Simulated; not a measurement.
# Ta5HfAl2C4, r2SCAN with spin-orbit coupling: a self-consistent calculation at fixed positions

Program: an electronic-structure code (development build), plane waves with its own PAW datasets. The cell is a crystal's, with a point defect. It was generated, and needn't be a real material.

## Input

Lengths are in Å, energies in eV and positions fractional. Keys for the starting density, mixing and convergence are left out.

```yaml
crystal:
  lattice:
    - [3.066567, 0.02797, 0.004966]
    - [-1.509061, 2.648309, -0.023634]
    - [0.030753, -0.151248, 19.467605]
  atoms:
    - { symbol: Ta, position: [0.663498, 0.335458, 0.632989] }
    - { symbol: Ta, position: [0.337756, 0.665415, 0.133879] }
    - { symbol: Hf, position: [0.671799, 0.325638, 0.864456] }
    - { symbol: Ta, position: [0.355672, 0.682513, 0.365146] }
    - { symbol: Ta, position: [0.992667, 0.986371, 0.50081] }
    - { symbol: Ta, position: [0.995538, 0.995697, 0.998608] }
    - { symbol: Al, position: [0.014358, 0.99456, 0.749429] }
    - { symbol: Al, position: [0.995522, 0.996379, 0.249344] }
    - { symbol: C, position: [0.335625, 0.658894, 0.567189] }
    - { symbol: C, position: [0.665539, 0.321418, 0.065471] }
    - { symbol: C, position: [0.325028, 0.663546, 0.930305] }
    - { symbol: C, position: [0.65905, 0.332521, 0.432837] }
kpoints:
  mp_grid: { grid: [7, 7, 1], shift: [0.5, 0.0, 0.5] }
magnetization:
  noncollinear: true
  spin_orbit: true
scf:
  occupations: { method: fermi_dirac, width: 0.0325 }
hamiltonian:
  pseudopotentials: { kind: paw_fr }
  xc: r2scan
total_charge: -1
basis:
  ecutwfc: 500
```

## Result

- Free energy: -67386.9956 eV per cell, -5615.5830 eV per atom (its zero depends on the PAW datasets)
- Energy extrapolated to zero smearing: -67386.9921 eV per cell
- Valence electrons: 114
- k-points at the start of the run: 25
- Spin: spinor wavefunctions, with every site's spin moment under 0.01 μB

Electrons near each atom are the smooth valence density's integral over a sphere (radii in Å: Ta 1.40, Hf 1.40, Al 1.40, C 1.06). The spheres may overlap, only waves up to 11 Å⁻¹ are summed, and the values aren't ionic charges.

| Atom | Electrons |
|---|---|
| Ta 1 | 11.55 |
| Ta 2 | 11.49 |
| Hf 3 | 24.58 |
| Ta 4 | 11.51 |
| Ta 5 | 11.77 |
| Ta 6 | 11.77 |
| Al 7 | 2.28 |
| Al 8 | 2.25 |
| C 9 | 4.21 |
| C 10 | 4.17 |
| C 11 | 4.20 |
| C 12 | 4.17 |

Long-wave Fourier components of the smooth valence density, as its integral over the cell times exp(-iG·r), in electrons:

| h k l | d, Å | Re | Im |
|---|---|---|---|
| 0 0 1 | 19.466 | 8.44 | 10.0 |
| 0 0 2 | 9.733 | 21.7 | 12.8 |
| 0 0 3 | 6.489 | -10.7 | 7.50 |
| 0 0 4 | 4.866 | -28.7 | -3.85 |
| 0 0 5 | 3.893 | -4.83 | -10.0 |
| 0 0 6 | 3.244 | 18.7 | -10.2 |
| 0 0 7 | 2.781 | 10.1 | -3.23 |
| 1 0 0 | 2.678 | -9.33 | 10.0 |
| 0 1 0 | 2.662 | -7.73 | -8.55 |
| 1 0 -1 | 2.655 | 15.5 | 8.58 |
| 1 0 1 | 2.651 | -20.4 | 2.75 |
| 0 1 -1 | 2.643 | -21.6 | -2.80 |
| 1 -1 0 | 2.636 | -9.29 | -8.32 |
| 0 1 1 | 2.632 | 15.4 | -10.5 |

This state isn't known to be the ground state.
